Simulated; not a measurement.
# B2Be4O6F2V, r2SCAN: a self-consistent calculation at fixed positions

Program: an electronic-structure code (development build), plane waves with its own PAW datasets. The cell is a crystal's, with a point defect. It was generated, and needn't be a real material.

## Input

Lengths are in Å, energies in eV and positions fractional. Keys for the starting density, mixing and convergence are left out.

```yaml
crystal:
  lattice:
    - [4.469642, 0.020551, -0.025665]
    - [-2.217024, 3.915112, 0.079122]
    - [-2.276947, 1.441515, 8.598349]
  atoms:
    - { symbol: B, position: [0.736035, 0.252027, 0.244395] }
    - { symbol: B, position: [0.260053, 0.753067, 0.751123] }
    - { symbol: Be, position: [0.448662, 0.560902, 0.309652] }
    - { symbol: Be, position: [0.067386, 0.942479, 0.189151] }
    - { symbol: Be, position: [0.560652, 0.426135, 0.692615] }
    - { symbol: Be, position: [0.928169, 0.065123, 0.806065] }
    - { symbol: O, position: [0.033528, 0.238528, 0.254935] }
    - { symbol: O, position: [0.747622, 0.563257, 0.249064] }
    - { symbol: O, position: [0.448657, 0.944468, 0.254028] }
    - { symbol: O, position: [0.947185, 0.750867, 0.753986] }
    - { symbol: O, position: [0.255908, 0.459643, 0.754517] }
    - { symbol: O, position: [0.558984, 0.052949, 0.755802] }
    - { symbol: F, position: [0.475975, 0.494073, 0.502209] }
    - { symbol: F, position: [0.00539, 0.004844, 0.010375] }
    - { symbol: V, position: [0.672193, 0.149824, 0.513314] }
kpoints:
  mp_grid: { grid: [5, 5, 2], shift: [0.5, 0.5, 0.0] }
magnetization:
  spin_polarized: false
scf:
  occupations: { method: fermi_dirac }
  lower_state_search: "off"
hamiltonian:
  pseudopotentials: { kind: paw }
  xc: r2scan
total_charge: -2
basis:
  ecutwfc: 500
```

## Result

- Free energy: -8626.9451 eV per cell, -575.1297 eV per atom (its zero depends on the PAW datasets)
- Energy extrapolated to zero smearing: -8626.8431 eV per cell
- Valence electrons: 79
- k-points at the start of the run: 26
- Spin: not polarised

Electrons near each atom are the smooth valence density's integral over a sphere (radii in Å: B 1.15, Be 1.31, O 0.95, F 0.96, V 1.40). The spheres may overlap, only waves up to 11 Å⁻¹ are summed, and the values aren't ionic charges.

| Atom | Electrons |
|---|---|
| B 1 | 5.74 |
| B 2 | 5.74 |
| Be 3 | 4.30 |
| Be 4 | 4.68 |
| Be 5 | 4.25 |
| Be 6 | 4.18 |
| O 7 | 6.05 |
| O 8 | 6.07 |
| O 9 | 6.08 |
| O 10 | 6.02 |
| O 11 | 6.10 |
| O 12 | 6.12 |
| F 13 | 6.87 |
| F 14 | 6.84 |
| V 15 | 12.39 |

Long-wave Fourier components of the smooth valence density, as its integral over the cell times exp(-iG·r), in electrons:

| h k l | d, Å | Re | Im |
|---|---|---|---|
| 0 0 1 | 8.559 | -11.9 | 0.68 |
| 0 0 2 | 4.280 | -15.1 | -1.41 |
| 0 1 0 | 3.859 | 6.34 | -7.72 |
| 1 0 0 | 3.859 | -4.69 | 8.35 |
| 1 -1 -1 | 3.840 | 10.1 | -0.53 |
| 0 1 1 | 3.788 | 1.98 | 7.52 |
| 1 0 -1 | 3.724 | 11.8 | -6.64 |
| 1 -1 0 | 3.677 | -2.41 | 2.40 |
| 1 -1 -2 | 3.353 | 8.48 | 0.86 |
| 1 0 1 | 3.343 | 21.2 | -8.05 |
| 0 1 -1 | 3.299 | 11.2 | 7.96 |
| 0 1 2 | 3.170 | 3.73 | -9.16 |
| 1 0 -2 | 3.096 | -5.21 | 5.64 |
| 1 -1 1 | 3.051 | 8.38 | -3.23 |

This state isn't known to be the ground state.
